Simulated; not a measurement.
# Hg10Li4, a composed functional: a self-consistent calculation at fixed positions

Program: an electronic-structure code (development build), plane waves with its own PAW datasets. The cell is a known structure type with other elements put in, then strained and with its atoms displaced. It was generated, and needn't be a real material.

## Input

Lengths are in Å, energies in eV and positions fractional. Keys for the starting density, mixing and convergence are left out.

```yaml
crystal:
  lattice:
    - [9.803355, 0.049463, 0.078499]
    - [0.049463, 9.785348, 0.025667]
    - [0.024119, 0.007886, 3.000461]
  atoms:
    - { symbol: Hg, position: [0.072224, 0.206772, 0.046629] }
    - { symbol: Hg, position: [0.773126, 0.041635, 0.959225] }
    - { symbol: Hg, position: [0.928093, 0.745021, 0.026397] }
    - { symbol: Hg, position: [0.205734, 0.939925, 0.081967] }
    - { symbol: Hg, position: [0.525406, 0.265312, 0.016079] }
    - { symbol: Hg, position: [0.303476, 0.418672, 0.069595] }
    - { symbol: Hg, position: [0.425646, 0.752744, 0.106102] }
    - { symbol: Hg, position: [0.722337, 0.555175, 0.100169] }
    - { symbol: Li, position: [0.167237, 0.709994, 0.604647] }
    - { symbol: Li, position: [0.302774, 0.207089, 0.551895] }
    - { symbol: Li, position: [0.835808, 0.318687, 0.549263] }
    - { symbol: Li, position: [0.663903, 0.814793, 0.529414] }
    - { symbol: Hg, position: [0.045413, 0.519532, 0.973927] }
    - { symbol: Hg, position: [0.521744, 0.027744, 0.011139] }
kpoints:
  mp_grid: { grid: [2, 2, 6], shift: [0.0, 0.0, 0.0] }
magnetization:
  spin_polarized: false
scf:
  occupations: { method: fermi_dirac }
  lower_state_search: "off"
hamiltonian:
  pseudopotentials: { kind: paw }
  xc: { exchange: { b88: 0.11, pbe: 0.89 }, correlation: pbe }
basis:
  ecutwfc: 420
```

## Result

- Free energy: -138998.5547 eV per cell, -9928.4682 eV per atom (its zero depends on the PAW datasets)
- Energy extrapolated to zero smearing: -138998.4883 eV per cell
- Valence electrons: 212
- k-points at the start of the run: 16
- Spin: not polarised

Electrons near each atom are the smooth valence density's integral over a sphere (radii in Å: Hg 1.40, Li 1.40). The spheres may overlap, only waves up to 11 Å⁻¹ are summed, and the values aren't ionic charges.

| Atom | Electrons |
|---|---|
| Hg 1 | 18.62 |
| Hg 2 | 18.69 |
| Hg 3 | 18.75 |
| Hg 4 | 18.63 |
| Hg 5 | 18.90 |
| Hg 6 | 18.73 |
| Hg 7 | 18.62 |
| Hg 8 | 18.59 |
| Li 9 | 2.92 |
| Li 10 | 3.01 |
| Li 11 | 2.54 |
| Li 12 | 2.73 |
| Hg 13 | 18.79 |
| Hg 14 | 19.00 |

Long-wave Fourier components of the smooth valence density, as its integral over the cell times exp(-iG·r), in electrons:

| h k l | d, Å | Re | Im |
|---|---|---|---|
| 1 0 0 | 9.802 | -3.25 | -7.33 |
| 0 1 0 | 9.785 | 4.43 | -0.88 |
| 1 1 0 | 6.960 | -23.0 | 13.9 |
| 1 -1 0 | 6.891 | -8.80 | -6.28 |
| 2 0 0 | 4.901 | 12.2 | -5.26 |
| 0 2 0 | 4.892 | 8.64 | -7.73 |
| 2 1 0 | 4.400 | -23.8 | -12.0 |
| 1 2 0 | 4.395 | 35.4 | -1.95 |
| 2 -1 0 | 4.365 | 24.3 | -0.84 |
| 1 -2 0 | 4.360 | -29.2 | 20.1 |
| 2 2 0 | 3.480 | -57.1 | -31.9 |
| 2 -2 0 | 3.445 | -34.2 | -7.64 |
| 3 0 0 | 3.267 | -9.85 | -18.1 |
| 0 3 0 | 3.262 | 1.54 | -5.85 |

This state isn't known to be the ground state.
